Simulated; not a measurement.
# F8K2Pd2, r2SCAN: a self-consistent calculation at fixed positions

Program: an electronic-structure code (development build), plane waves with its own PAW datasets. The cell is a known structure type with other elements put in, then strained and with its atoms displaced. It was generated, and needn't be a real material.

## Input

Lengths are in Å, energies in eV and positions fractional. Keys for the starting density, mixing and convergence are left out.

```yaml
crystal:
  lattice:
    - [0.034501, 6.02489, 0.022978]
    - [5.943423, 0.034501, 0.047048]
    - [2.94427, 3.007869, -5.618679]
  atoms:
    - { symbol: F, position: [0.766632, 0.265387, 0.7802] }
    - { symbol: F, position: [0.275849, 0.434692, 0.75613] }
    - { symbol: F, position: [0.457968, 0.94747, 0.76872] }
    - { symbol: F, position: [0.939302, 0.784423, 0.7668] }
    - { symbol: F, position: [0.744281, 0.530839, 0.2534] }
    - { symbol: F, position: [0.200034, 0.728416, 0.247956] }
    - { symbol: F, position: [0.045705, 0.209264, 0.263698] }
    - { symbol: F, position: [0.528955, 0.03903, 0.241737] }
    - { symbol: K, position: [0.251965, 0.239194, 0.497991] }
    - { symbol: K, position: [0.775985, 0.742484, 0.491379] }
    - { symbol: Pd, position: [0.494995, 0.984489, 0.006428] }
    - { symbol: Pd, position: [0.026119, 0.505692, 0.985986] }
kpoints:
  mp_grid: { grid: [4, 4, 3], shift: [0.5, 0.0, 0.0] }
magnetization:
  spin_polarized: false
scf:
  occupations: { method: methfessel_paxton, width: 0.1845 }
  lower_state_search: "off"
hamiltonian:
  pseudopotentials: { kind: paw }
  xc: r2scan
basis:
  ecutwfc: 500
```

## Result

- Free energy: -23533.9075 eV per cell, -1961.1590 eV per atom (its zero depends on the PAW datasets)
- Energy extrapolated to zero smearing: -23533.9105 eV per cell
- Valence electrons: 110
- k-points at the start of the run: 24
- Spin: not polarised

Electrons near each atom are the smooth valence density's integral over a sphere (radii in Å: F 0.96, K 1.40, Pd 1.40). The spheres may overlap, only waves up to 11 Å⁻¹ are summed, and the values aren't ionic charges.

| Atom | Electrons |
|---|---|
| F 1 | 6.70 |
| F 2 | 6.71 |
| F 3 | 6.71 |
| F 4 | 6.67 |
| F 5 | 6.67 |
| F 6 | 6.71 |
| F 7 | 6.65 |
| F 8 | 6.71 |
| K 9 | 7.86 |
| K 10 | 7.87 |
| Pd 11 | 17.69 |
| Pd 12 | 17.31 |

Long-wave Fourier components of the smooth valence density, as its integral over the cell times exp(-iG·r), in electrons:

| h k l | d, Å | Re | Im |
|---|---|---|---|
| 0 0 1 | 5.653 | 18.8 | 0.00 |
| 1 0 0 | 5.333 | 1.94 | -2.57 |
| 1 0 1 | 5.300 | -2.69 | -2.18 |
| 0 1 0 | 5.295 | 1.73 | 1.20 |
| 0 1 1 | 5.226 | 1.34 | 0.45 |
| 1 1 1 | 4.255 | -29.3 | 1.01 |
| 1 -1 0 | 4.207 | -28.2 | -0.87 |
| 1 1 0 | 3.427 | -38.5 | 1.50 |
| 1 -1 1 | 3.384 | -40.4 | 4.57 |
| 1 1 2 | 3.373 | -31.9 | -0.10 |
| 1 -1 -1 | 3.365 | -34.7 | 2.20 |
| 1 0 -1 | 3.206 | -1.21 | -0.90 |
| 0 1 -1 | 3.206 | 0.02 | 3.02 |
| 1 0 2 | 3.184 | -2.18 | 2.17 |

This state isn't known to be the ground state.
